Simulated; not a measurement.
# O6B2Tl6, PBE: a self-consistent calculation at fixed positions

Program: an electronic-structure code (development build), plane waves with its own PAW datasets. The cell is strained, with displaced atoms. It was generated, and needn't be a real material.

## Input

Lengths are in Å, energies in eV and positions fractional. Keys for the starting density, mixing and convergence are left out.

```yaml
crystal:
  lattice:
    - [9.5242, -0.011444, 0.578639]
    - [-4.772011, 8.088508, -0.283287]
    - [0.235511, 0.002835, 3.638158]
  atoms:
    - { symbol: O, position: [0.574492, 0.162924, 0.243471] }
    - { symbol: O, position: [0.408133, 0.568762, 0.745961] }
    - { symbol: O, position: [0.842516, 0.414223, 0.247527] }
    - { symbol: O, position: [0.430559, 0.842181, 0.757693] }
    - { symbol: O, position: [0.590401, 0.432906, 0.248032] }
    - { symbol: O, position: [0.160065, 0.59162, 0.739218] }
    - { symbol: B, position: [0.665454, 0.331419, 0.257249] }
    - { symbol: B, position: [0.333086, 0.666273, 0.746144] }
    - { symbol: Tl, position: [0.298396, 0.355497, 0.252428] }
    - { symbol: Tl, position: [0.939814, 0.294038, 0.753568] }
    - { symbol: Tl, position: [0.644623, 0.943003, 0.247609] }
    - { symbol: Tl, position: [0.703054, 0.648194, 0.754638] }
    - { symbol: Tl, position: [0.062568, 0.703822, 0.240967] }
    - { symbol: Tl, position: [0.353753, 0.059133, 0.755124] }
kpoints:
  mp_grid: { grid: [3, 3, 5], shift: [0.5, 0.5, 0.0] }
magnetization:
  spin_polarized: false
scf:
  occupations: { method: fermi_dirac }
  lower_state_search: "off"
hamiltonian:
  pseudopotentials: { kind: paw }
  xc: pbe
basis:
  ecutwfc: 420
```

## Result

- Free energy: -72384.6261 eV per cell, -5170.3304 eV per atom (its zero depends on the PAW datasets)
- Energy extrapolated to zero smearing: -72384.6260 eV per cell
- Valence electrons: 120
- k-points at the start of the run: 23
- Spin: not polarised

Electrons near each atom are the smooth valence density's integral over a sphere (radii in Å: O 0.95, B 1.15, Tl 1.40). The spheres may overlap, only waves up to 11 Å⁻¹ are summed, and the values aren't ionic charges.

| Atom | Electrons |
|---|---|
| O 1 | 5.81 |
| O 2 | 5.76 |
| O 3 | 5.74 |
| O 4 | 5.76 |
| O 5 | 5.73 |
| O 6 | 5.76 |
| B 7 | 4.78 |
| B 8 | 4.75 |
| Tl 9 | 11.20 |
| Tl 10 | 11.20 |
| Tl 11 | 11.20 |
| Tl 12 | 11.19 |
| Tl 13 | 11.21 |
| Tl 14 | 11.19 |

Long-wave Fourier components of the smooth valence density, as the integral over the cell of the density times exp(-iG·r), in electrons:

| h k l | d, Å | Re | Im |
|---|---|---|---|
| 1 -1 0 | 8.178 | -16.0 | 0.24 |
| 1 0 0 | 8.160 | -16.0 | -0.14 |
| 0 1 0 | 8.083 | -15.7 | 0.10 |
| 2 -1 0 | 4.734 | -14.1 | 0.01 |
| 1 -2 0 | 4.688 | -13.3 | 0.22 |
| 1 1 0 | 4.678 | -12.6 | 0.29 |
| 2 -2 0 | 4.089 | -0.42 | 0.03 |
| 2 0 0 | 4.080 | -2.00 | -0.22 |
| 0 2 0 | 4.041 | -1.51 | -0.36 |
| 0 0 1 | 3.617 | 1.15 | -0.02 |
| 1 0 1 | 3.449 | 11.6 | 0.61 |
| 1 -1 1 | 3.447 | -12.4 | -0.46 |
| 0 1 1 | 3.304 | -10.9 | 0.64 |
| 0 1 -1 | 3.300 | 12.3 | -0.19 |

This state isn't known to be the ground state.
